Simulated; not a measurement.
# Dy4Al4Mg3As2, a composed functional: a self-consistent calculation at fixed positions

Program: an electronic-structure code (development build), plane waves with its own PAW datasets. The cell is a stack of two films. It was generated, and needn't be a real material.

## Input

Lengths are in Å, energies in eV and positions fractional. Keys for the starting density, mixing and convergence are left out.

```yaml
crystal:
  lattice:
    - [4.177566, -0.009831, 0.016181]
    - [0.014751, -6.046777, 0.108537]
    - [0.047811, -0.213734, 11.870057]
  atoms:
    - { symbol: Dy, position: [0.433855, 0.466963, 0.079479] }
    - { symbol: Dy, position: [0.924323, 0.912442, 0.21398] }
    - { symbol: Dy, position: [0.425582, 0.415538, 0.354793] }
    - { symbol: Dy, position: [0.900038, 0.942218, 0.490668] }
    - { symbol: Al, position: [0.389702, 0.955434, 0.071753] }
    - { symbol: Al, position: [0.919763, 0.438198, 0.212019] }
    - { symbol: Al, position: [0.414829, 0.939044, 0.34961] }
    - { symbol: Al, position: [0.911898, 0.43311, 0.497564] }
    - { symbol: Mg, position: [0.846875, 0.539361, 0.663786] }
    - { symbol: As, position: [0.350894, 0.762667, 0.787076] }
    - { symbol: As, position: [0.799235, 0.26144, 0.892927] }
    - { symbol: Mg, position: [0.302394, 0.158102, 0.773665] }
    - { symbol: Mg, position: [0.812891, 0.87684, 0.896522] }
kpoints:
  mp_grid: { grid: [4, 3, 2], shift: [0.0, 0.0, 0.5] }
magnetization:
  spin_polarized: false
scf:
  occupations: { method: fermi_dirac, width: 0.0587 }
  lower_state_search: "off"
hamiltonian:
  pseudopotentials: { kind: paw }
  xc: { exchange: slater, correlation: pbe }
basis:
  ecutwfc: 420
```

## Result

- Free energy: -58379.8792 eV per cell, -4490.7599 eV per atom (its zero depends on the PAW datasets)
- Energy extrapolated to zero smearing: -58379.1407 eV per cell
- Valence electrons: 152
- k-points at the start of the run: 12
- Spin: not polarised

Electrons near each atom are the smooth valence density's integral over a sphere (radii in Å: Dy 1.40, Al 1.40, Mg 1.40, As 1.40). The spheres may overlap, only waves up to 11 Å⁻¹ are summed, and the values aren't ionic charges.

| Atom | Electrons |
|---|---|
| Dy 1 | 18.02 |
| Dy 2 | 18.18 |
| Dy 3 | 18.13 |
| Dy 4 | 17.98 |
| Al 5 | 2.04 |
| Al 6 | 2.33 |
| Al 7 | 2.33 |
| Al 8 | 2.26 |
| Mg 9 | 9.08 |
| As 10 | 14.08 |
| As 11 | 14.09 |
| Mg 12 | 9.10 |
| Mg 13 | 9.28 |

Long-wave Fourier components of the smooth valence density, as its integral over the cell times exp(-iG·r), in electrons:

| h k l | d, Å | Re | Im |
|---|---|---|---|
| 0 0 1 | 11.864 | 7.89 | -3.55 |
| 0 1 0 | 6.044 | 1.81 | 3.59 |
| 0 0 2 | 5.932 | -11.9 | 18.6 |
| 0 1 1 | 5.465 | -8.95 | 0.00 |
| 0 1 -1 | 5.309 | -4.42 | -11.3 |
| 0 1 2 | 4.312 | 9.91 | 1.97 |
| 1 0 0 | 4.177 | 0.09 | 11.0 |
| 0 1 -2 | 4.160 | -14.2 | -18.0 |
| 0 0 3 | 3.955 | -21.2 | -10.2 |
| 1 0 1 | 3.950 | -14.5 | 1.02 |
| 1 0 -1 | 3.931 | -11.2 | -3.41 |
| 1 1 0 | 3.444 | 34.3 | 29.4 |
| 1 -1 0 | 3.429 | 40.0 | 2.26 |
| 1 0 2 | 3.428 | 1.78 | 9.77 |

This state isn't known to be the ground state.
